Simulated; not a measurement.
# Cs3GaF6, PBE: a self-consistent calculation at fixed positions

Program: an electronic-structure code (development build), plane waves with its own PAW datasets. The cell is strained, with displaced atoms. It was generated, and needn't be a real material.

## Input

Lengths are in Å, energies in eV and positions fractional. Keys for the starting density, mixing and convergence are left out.

```yaml
crystal:
  lattice:
    - [0.222084, 4.743873, 4.698207]
    - [4.748538, 0.117544, 4.802747]
    - [4.664628, 4.764503, 0.201454]
  atoms:
    - { symbol: Cs, position: [0.729083, 0.75494, 0.767887] }
    - { symbol: Cs, position: [0.23856, 0.252769, 0.271594] }
    - { symbol: Cs, position: [0.982462, 0.020653, 0.016417] }
    - { symbol: Ga, position: [0.51479, 0.493789, 0.494849] }
    - { symbol: F, position: [0.280158, 0.713807, 0.717794] }
    - { symbol: F, position: [0.687444, 0.299746, 0.714088] }
    - { symbol: F, position: [0.702607, 0.30168, 0.279863] }
    - { symbol: F, position: [0.292306, 0.714374, 0.297532] }
    - { symbol: F, position: [0.699926, 0.701261, 0.293171] }
    - { symbol: F, position: [0.306503, 0.283699, 0.698294] }
kpoints:
  mp_grid: { grid: [4, 4, 4], shift: [0.5, 0.0, 0.0] }
magnetization:
  spin_polarized: false
scf:
  occupations: { method: fermi_dirac }
  lower_state_search: "off"
hamiltonian:
  pseudopotentials: { kind: paw }
  xc: pbe
basis:
  ecutwfc: 420
```

## Result

- Free energy: -25656.0427 eV per cell, -2565.6043 eV per atom (its zero depends on the PAW datasets)
- Energy extrapolated to zero smearing: -25656.0427 eV per cell
- Valence electrons: 82
- k-points at the start of the run: 32
- Spin: not polarised

Electrons near each atom are the smooth valence density's integral over a sphere (radii in Å: Cs 1.40, Ga 1.40, F 0.96). The spheres may overlap, only waves up to 11 Å⁻¹ are summed, and the values aren't ionic charges.

| Atom | Electrons |
|---|---|
| Cs 1 | 6.70 |
| Cs 2 | 6.69 |
| Cs 3 | 6.77 |
| Ga 4 | 13.22 |
| F 5 | 6.69 |
| F 6 | 6.73 |
| F 7 | 6.74 |
| F 8 | 6.71 |
| F 9 | 6.74 |
| F 10 | 6.71 |

Long-wave Fourier components of the smooth valence density, as its integral over the cell times exp(-iG·r), in electrons:

| h k l | d, Å | Re | Im |
|---|---|---|---|
| 1 1 1 | 5.574 | -15.6 | -0.72 |
| 0 1 0 | 5.391 | -15.4 | -1.00 |
| 0 0 1 | 5.259 | -14.9 | -0.91 |
| 1 0 0 | 5.227 | -17.0 | 1.19 |
| 1 0 1 | 4.693 | 20.3 | 0.25 |
| 1 1 0 | 4.641 | 20.4 | -1.48 |
| 0 1 1 | 4.587 | 19.4 | 1.47 |
| 1 2 1 | 3.375 | 11.9 | -2.66 |
| 2 1 1 | 3.332 | 13.2 | -0.66 |
| 1 1 2 | 3.328 | 11.3 | -0.69 |
| 0 1 -1 | 3.269 | 11.5 | -0.10 |
| 1 -1 0 | 3.234 | 11.4 | -2.34 |
| 1 0 -1 | 3.160 | 10.6 | 2.13 |
| 2 1 2 | 2.877 | -3.24 | 0.18 |

This state isn't known to be the ground state.
